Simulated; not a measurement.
# Mn2W2O8, r2SCAN: a self-consistent calculation at fixed positions

Program: an electronic-structure code (development build), plane waves with its own PAW datasets. The cell matches entry 9013907 of the Crystallography Open Database, at 0.998 times its volume per atom.

## Input

Lengths are in Å, energies in eV and positions fractional. Keys for the starting density, mixing and convergence are left out.

```yaml
crystal:
  lattice:
    - [4.82724447, 0.0, 0.0]
    - [0.0, 5.75701373, 0.0]
    - [-0.09930331, 0.0, 4.99016147]
  atoms:
    - { symbol: Mn, position: [0.5, 0.6856, 0.25] }
    - { symbol: Mn, position: [0.5, 0.3144, 0.75] }
    - { symbol: W, position: [0.0, 0.18, 0.25] }
    - { symbol: W, position: [0.0, 0.82, 0.75] }
    - { symbol: O, position: [0.211, 0.102, 0.943] }
    - { symbol: O, position: [0.789, 0.102, 0.557] }
    - { symbol: O, position: [0.789, 0.898, 0.057] }
    - { symbol: O, position: [0.211, 0.898, 0.443] }
    - { symbol: O, position: [0.25, 0.374, 0.393] }
    - { symbol: O, position: [0.75, 0.374, 0.107] }
    - { symbol: O, position: [0.75, 0.626, 0.607] }
    - { symbol: O, position: [0.25, 0.626, 0.893] }
kpoints:
  mp_grid: { grid: [4, 3, 4], shift: [0.0, 0.0, 0.0] }
magnetization:
  spin_polarized: false
scf:
  occupations: { method: fermi_dirac }
  lower_state_search: "off"
hamiltonian:
  pseudopotentials: { kind: paw }
  xc: r2scan
basis:
  ecutwfc: 500
```

## Result

- Free energy: -33150.6274 eV per cell, -2762.5523 eV per atom (its zero depends on the PAW datasets)
- Energy extrapolated to zero smearing: -33150.4137 eV per cell
- Valence electrons: 106
- k-points at the start of the run: 20
- Spin: not polarised

Electrons near each atom are the smooth valence density's integral over a sphere (radii in Å: Mn 1.40, W 1.40, O 0.95). The spheres may overlap, only waves up to 11 Å⁻¹ are summed, and the values aren't ionic charges.

| Atom | Electrons |
|---|---|
| Mn 1 | 14.17 |
| Mn 2 | 14.17 |
| W 3 | 13.64 |
| W 4 | 13.64 |
| O 5 | 5.80 |
| O 6 | 5.80 |
| O 7 | 5.80 |
| O 8 | 5.80 |
| O 9 | 5.79 |
| O 10 | 5.79 |
| O 11 | 5.79 |
| O 12 | 5.79 |

Long-wave Fourier components of the smooth valence density, as its integral over the cell times exp(-iG·r), in electrons:

| h k l | d, Å | Re | Im |
|---|---|---|---|
| 0 1 0 | 5.757 | 1.38 | 0.00 |
| 1 0 0 | 4.826 | 0.56 | 0.00 |
| 0 1 1 | 3.771 | 0.72 | 0.00 |
| 0 1 -1 | 3.771 | -0.72 | 0.00 |
| 1 1 0 | 3.699 | 20.1 | 0.00 |
| 1 -1 0 | 3.699 | 20.1 | 0.00 |
| 1 1 -1 | 2.993 | 31.0 | 0.00 |
| 1 -1 -1 | 2.993 | -31.0 | 0.00 |
| 1 1 1 | 2.950 | -30.2 | 0.00 |
| 1 -1 1 | 2.950 | 30.2 | 0.00 |
| 0 2 0 | 2.878 | -17.9 | 0.00 |
| 0 0 2 | 2.495 | -14.4 | 0.00 |
| 0 2 1 | 2.493 | -7.07 | 0.00 |
| 0 2 -1 | 2.493 | 7.07 | 0.00 |

This state isn't known to be the ground state.
